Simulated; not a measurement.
# Re, a composed functional: a self-consistent calculation at fixed positions

Program: an electronic-structure code (development build), plane waves with its own PAW datasets. The system is an isolated atom, molecule or cluster in a periodic box.

## Input

Lengths are in Å, energies in eV and positions fractional. Keys for the starting density, mixing and convergence are left out.

```yaml
crystal:
  lattice:
    - [10.524655, 0.0, 0.0]
    - [0.0, 10.133461, 0.0]
    - [0.0, 0.0, 10.166844]
  atoms:
    - { symbol: Re, position: [0.5, 0.5, 0.5], spin: 5.0 }
kpoints:
  mp_grid: { grid: [1, 1, 1], shift: [0.0, 0.0, 0.0] }
magnetization:
  spin_polarized: true
scf:
  occupations: { method: gaussian, width: 0.017 }
hamiltonian:
  pseudopotentials: { kind: paw }
  xc: { exchange: rpbe, correlation: lda }
basis:
  ecutwfc: 420
```

## Result

- Free energy: -10962.7578 eV per cell, -10962.7578 eV per atom (its zero depends on the PAW datasets)
- Energy extrapolated to zero smearing: -10962.7578 eV per cell
- Valence electrons: 15
- k-points at the start of the run: 1
- Spin: collinear
- Total spin moment of the cell: about 5.0 μB

Electrons near each atom are the smooth valence density's integral over a sphere (radii in Å: Re 1.40). The spheres may overlap, only waves up to 11 Å⁻¹ are summed, and the values aren't ionic charges. The spin moments are the program's own, from other spheres that don't overlap.

| Atom | Electrons | Spin moment, μB |
|---|---|---|
| Re 1 | 12.91 | 5.00 |

Long-wave Fourier components of the smooth valence density, as its integral over the cell times exp(-iG·r), in electrons:

| h k l | d, Å | Re | Im |
|---|---|---|---|
| 1 0 0 | 10.525 | -14.1 | 0.00 |
| 0 0 1 | 10.167 | -14.1 | 0.00 |
| 0 1 0 | 10.133 | -14.0 | 0.00 |
| 1 0 1 | 7.312 | 13.3 | 0.00 |
| 1 0 -1 | 7.312 | 13.3 | 0.00 |
| 1 1 0 | 7.300 | 13.3 | 0.00 |
| 1 -1 0 | 7.300 | 13.3 | 0.00 |
| 0 1 1 | 7.177 | 13.2 | 0.00 |
| 0 1 -1 | 7.177 | 13.2 | 0.00 |
| 1 1 1 | 5.930 | -12.5 | 0.00 |
| 1 1 -1 | 5.930 | -12.5 | 0.00 |
| 1 -1 1 | 5.930 | -12.5 | 0.00 |
| 1 -1 -1 | 5.930 | -12.5 | 0.00 |
| 2 0 0 | 5.262 | 12.0 | 0.00 |

This state isn't known to be the ground state.
